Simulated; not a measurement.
# Er2Pr4, PBE: a self-consistent calculation at fixed positions

Program: an electronic-structure code (development build), plane waves with its own PAW datasets. The cell is a known structure type with other elements put in, at an estimated volume. It was generated, and needn't be a real material.

## Input

Lengths are in Å, energies in eV and positions fractional. Keys for the starting density, mixing and convergence are left out.

```yaml
crystal:
  lattice:
    - [3.45398468, 3.45398468, 6.90796936]
    - [-3.45398468, 3.45398468, 0.0]
    - [3.45398468, 3.45398468, 0.0]
  atoms:
    - { symbol: Er, position: [0.0, 0.0, 0.0], spin: 3.0 }
    - { symbol: Er, position: [0.5, 0.5, 0.0], spin: 3.0 }
    - { symbol: Pr, position: [0.25, 0.0, 0.25], spin: 2.0 }
    - { symbol: Pr, position: [0.75, 0.5, 0.25], spin: 2.0 }
    - { symbol: Pr, position: [0.25, 0.5, 0.75], spin: 2.0 }
    - { symbol: Pr, position: [0.75, 0.0, 0.75], spin: 2.0 }
kpoints:
  mp_grid: { grid: [3, 4, 5], shift: [0.0, 0.0, 0.0] }
magnetization:
  spin_polarized: true
scf:
  occupations: { method: cold, width: 0.0172 }
hamiltonian:
  pseudopotentials: { kind: paw }
  xc: pbe
basis:
  ecutwfc: 420
```

## Result

- Free energy: -51906.9919 eV per cell, -8651.1653 eV per atom (its zero depends on the PAW datasets)
- Energy extrapolated to zero smearing: -51906.9919 eV per cell
- Valence electrons: 96
- k-points at the start of the run: 31 (the crystal's symmetry wasn't imposed)
- Spin: collinear
- Total spin moment of the cell: about 5.2 μB

Electrons near each atom are the smooth valence density's integral over a sphere (radii in Å: Er 1.40, Pr 1.40). The spheres may overlap, only waves up to 11 Å⁻¹ are summed, and the values aren't ionic charges. The spin moments are the program's own, from other spheres that don't overlap.

| Atom | Electrons | Spin moment, μB |
|---|---|---|
| Er 1 | 20.46 | -2.28 |
| Er 2 | 20.46 | -2.28 |
| Pr 3 | 10.72 | 2.12 |
| Pr 4 | 10.72 | 2.11 |
| Pr 5 | 10.72 | 2.12 |
| Pr 6 | 10.72 | 2.12 |

Long-wave Fourier components of the smooth valence density, as its integral over the cell times exp(-iG·r), in electrons:

| h k l | d, Å | Re | Im |
|---|---|---|---|
| 1 1 0 | 3.988 | 33.8 | 0.00 |
| 1 -1 0 | 3.988 | 33.9 | 0.00 |
| 0 0 1 | 3.988 | 33.8 | 0.00 |
| 2 0 1 | 3.988 | 33.8 | 0.00 |
| 2 0 0 | 3.454 | 4.77 | 0.00 |
| 1 1 1 | 3.454 | 4.80 | 0.00 |
| 1 -1 1 | 3.454 | 4.80 | 0.00 |
| 0 2 0 | 2.442 | 40.6 | 0.00 |
| 1 -1 -1 | 2.442 | 40.6 | 0.00 |
| 1 1 -1 | 2.442 | 40.6 | 0.00 |
| 3 1 1 | 2.442 | 40.6 | 0.00 |
| 2 0 2 | 2.442 | 40.7 | 0.00 |
| 3 -1 1 | 2.442 | 40.6 | 0.00 |
| 0 2 1 | 2.083 | 21.1 | 0.00 |

This state isn't known to be the ground state. An open f shell has many self-consistent states, and a run often ends in a higher one.
